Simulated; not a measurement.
# S4CdZr2, a composed functional: a self-consistent calculation at fixed positions

Program: an electronic-structure code (development build), plane waves with its own PAW datasets. The cell is a known structure type with other elements put in, at an estimated volume. It was generated, and needn't be a real material.

## Input

Lengths are in Å, energies in eV and positions fractional. Keys for the starting density, mixing and convergence are left out.

```yaml
crystal:
  lattice:
    - [0.0, 5.651289, 0.0]
    - [5.651289, 0.0, 0.0]
    - [2.825645, 2.825645, -5.240951]
  atoms:
    - { symbol: S, position: [0.37, 0.38, 0.74] }
    - { symbol: S, position: [0.62, 0.11, 0.26] }
    - { symbol: S, position: [0.89, 0.88, 0.74] }
    - { symbol: S, position: [0.12, 0.63, 0.26] }
    - { symbol: Cd, position: [0.5, 0.5, 0.0] }
    - { symbol: Zr, position: [0.75, 0.25, 0.5] }
    - { symbol: Zr, position: [0.0, 0.0, 0.0] }
kpoints:
  mp_grid: { grid: [2, 2, 2], shift: [0, 0, 0] }
magnetization:
  spin_polarized: false
scf:
  occupations: { method: fermi_dirac }
hamiltonian:
  pseudopotentials: { kind: paw }
  xc: { preset: r2scan0, exx: 0.391 }
basis:
  ecutwfc: 500
```

## Result

The hybrid ran on the mesh above. Its free energy and density were then corrected to a 4×4×4 mesh, by adding the change that an r2SCAN run showed between the two meshes.

- Free energy: -20284.9912 eV per cell, -2897.8559 eV per atom (its zero depends on the PAW datasets)
- Valence electrons: 68
- k-points at the start of the run: 4
- Spin: not polarised

Electrons near each atom are the smooth valence density's integral over a sphere (radii in Å: S 1.32, Cd 1.40, Zr 1.40). The spheres may overlap, only waves up to 11 Å⁻¹ are summed, and the values aren't ionic charges.

| Atom | Electrons |
|---|---|
| S 1 | 5.59 |
| S 2 | 5.59 |
| S 3 | 5.59 |
| S 4 | 5.59 |
| Cd 5 | 18.89 |
| Zr 6 | 10.19 |
| Zr 7 | 10.22 |

Long-wave Fourier components of the smooth valence density, as its integral over the cell times exp(-iG·r), in electrons:

| h k l | d, Å | Re | Im |
|---|---|---|---|
| 0 0 1 | 5.241 | 16.0 | 0.00 |
| 0 1 0 | 4.974 | -7.70 | -8.36 |
| 1 0 0 | 4.974 | -7.70 | 8.36 |
| 0 1 1 | 4.974 | -7.70 | 8.36 |
| 1 0 1 | 4.974 | -7.70 | -8.36 |
| 1 1 1 | 3.996 | 15.6 | 0.00 |
| 1 -1 0 | 3.996 | 15.6 | 0.00 |
| 1 1 0 | 3.178 | 26.4 | 11.8 |
| 1 1 2 | 3.178 | 26.4 | -11.8 |
| 1 -1 1 | 3.178 | 26.4 | 11.8 |
| 1 -1 -1 | 3.178 | 26.4 | -11.8 |
| 0 1 -1 | 2.972 | -7.86 | 5.93 |
| 1 0 -1 | 2.972 | -7.86 | -5.93 |
| 0 1 2 | 2.972 | -7.86 | -5.93 |

This state isn't known to be the ground state.
